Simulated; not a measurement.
# GeI4, a composed functional: a self-consistent calculation at fixed positions

Program: an electronic-structure code (development build), plane waves with its own PAW datasets. The cell is a known structure type with other elements put in, then strained and with its atoms displaced. It was generated, and needn't be a real material.

## Input

Lengths are in Å, energies in eV and positions fractional. Keys for the starting density, mixing and convergence are left out.

```yaml
crystal:
  lattice:
    - [6.192215, 0.127671, 0.041765]
    - [0.127671, 6.540313, -0.025896]
    - [0.041765, -0.025896, 5.92387]
  atoms:
    - { symbol: Ge, position: [0.962228, 0.979905, 0.957999] }
    - { symbol: I, position: [0.250401, 0.242074, 0.244136] }
    - { symbol: I, position: [0.723036, 0.745977, 0.231463] }
    - { symbol: I, position: [0.251185, 0.74702, 0.739492] }
    - { symbol: I, position: [0.73745, 0.263727, 0.755093] }
kpoints:
  mp_grid: { grid: [2, 2, 2], shift: [0, 0, 0] }
magnetization:
  spin_polarized: false
scf:
  occupations: { method: cold, width: 0.1903 }
hamiltonian:
  pseudopotentials: { kind: paw }
  xc:
    exchange: pbe
    correlation: pbe
    exx: { coeff: 0.466, omega: 0.209 }
basis:
  ecutwfc: 420
```

## Result

The hybrid ran on the mesh above. Its free energy and density were then corrected to a 3×3×3 mesh, by adding the change that a PBE run showed between the two meshes.

- Free energy: -34383.2828 eV per cell, -6876.6566 eV per atom (its zero depends on the PAW datasets)
- Valence electrons: 82
- k-points at the start of the run: 8
- Spin: not polarised

Electrons near each atom are the smooth valence density's integral over a sphere (radii in Å: Ge 1.40, I 1.40). The spheres may overlap, only waves up to 11 Å⁻¹ are summed, and the values aren't ionic charges.

| Atom | Electrons |
|---|---|
| Ge 1 | 12.49 |
| I 2 | 15.02 |
| I 3 | 15.03 |
| I 4 | 15.04 |
| I 5 | 15.05 |

Long-wave Fourier components of the smooth valence density, as its integral over the cell times exp(-iG·r), in electrons:

| h k l | d, Å | Re | Im |
|---|---|---|---|
| 0 1 0 | 6.536 | 11.3 | 1.47 |
| 1 0 0 | 6.188 | 8.34 | 2.46 |
| 0 0 1 | 5.923 | 13.6 | 3.05 |
| 1 1 0 | 4.587 | 10.5 | 0.91 |
| 0 1 -1 | 4.408 | 10.9 | -0.08 |
| 1 -1 0 | 4.406 | 10.9 | 0.62 |
| 0 1 1 | 4.370 | 9.90 | 2.36 |
| 1 0 1 | 4.309 | 8.93 | 8.68 |
| 1 0 -1 | 4.249 | 10.8 | 0.87 |
| 1 1 1 | 3.634 | 3.50 | 52.2 |
| 1 1 -1 | 3.619 | 11.1 | -45.5 |
| 1 -1 1 | 3.562 | 14.5 | -41.8 |
| 1 -1 -1 | 3.509 | 9.77 | 43.8 |
| 0 2 0 | 3.268 | -33.5 | 2.31 |

This state isn't known to be the ground state.
